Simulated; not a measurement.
# S3In2, PBE: a self-consistent calculation at fixed positions

Program: an electronic-structure code (development build), plane waves with its own PAW datasets. The cell is a known structure type with other elements put in, then strained and with its atoms displaced. It was generated, and needn't be a real material.

## Input

Lengths are in Å, energies in eV and positions fractional. Keys for the starting density, mixing and convergence are left out.

```yaml
crystal:
  lattice:
    - [1.976953, 3.425463, -0.030682]
    - [-2.015758, 3.447867, -0.050974]
    - [-1.953705, 1.042637, 9.674931]
  atoms:
    - { symbol: S, position: [0.441048, 0.188428, 0.195535] }
    - { symbol: S, position: [0.637713, 0.79093, 0.761236] }
    - { symbol: In, position: [0.094743, 0.639249, 0.660838] }
    - { symbol: In, position: [0.829984, 0.447314, 0.331131] }
    - { symbol: S, position: [0.02811, 0.976413, 0.019135] }
kpoints:
  mp_grid: { grid: [5, 5, 2], shift: [0.0, 0.0, 0.5] }
magnetization:
  spin_polarized: false
scf:
  occupations: { method: fermi_dirac }
  lower_state_search: "off"
hamiltonian:
  pseudopotentials: { kind: paw }
  xc: pbe
basis:
  ecutwfc: 420
```

## Result

- Free energy: -13898.1183 eV per cell, -2779.6237 eV per atom (its zero depends on the PAW datasets)
- Energy extrapolated to zero smearing: -13898.0078 eV per cell
- Valence electrons: 44
- k-points at the start of the run: 25
- Spin: not polarised

Electrons near each atom are the smooth valence density's integral over a sphere (radii in Å: S 1.32, In 1.40). The spheres may overlap, only waves up to 11 Å⁻¹ are summed, and the values aren't ionic charges.

| Atom | Electrons |
|---|---|
| S 1 | 5.13 |
| S 2 | 5.68 |
| In 3 | 11.82 |
| In 4 | 11.34 |
| S 5 | 4.87 |

Long-wave Fourier components of the smooth valence density, as its integral over the cell times exp(-iG·r), in electrons:

| h k l | d, Å | Re | Im |
|---|---|---|---|
| 0 0 1 | 9.696 | -4.56 | -0.68 |
| 0 0 2 | 4.848 | -13.1 | -3.59 |
| 0 1 1 | 3.436 | -3.41 | -0.70 |
| 1 1 0 | 3.421 | -4.25 | 0.87 |
| 1 0 0 | 3.410 | 8.92 | 3.46 |
| 0 1 0 | 3.390 | -8.10 | 4.32 |
| 1 0 -1 | 3.346 | -10.2 | -4.37 |
| 1 1 1 | 3.326 | -7.24 | -0.53 |
| 0 0 3 | 3.232 | 15.6 | -1.11 |
| 1 1 -1 | 3.135 | 13.2 | 0.73 |
| 0 1 2 | 3.106 | 12.7 | -4.54 |
| 1 0 1 | 3.103 | 2.88 | 0.78 |
| 0 1 -1 | 3.007 | 20.7 | -3.69 |
| 1 0 -2 | 2.962 | 11.6 | -1.56 |

This state isn't known to be the ground state.
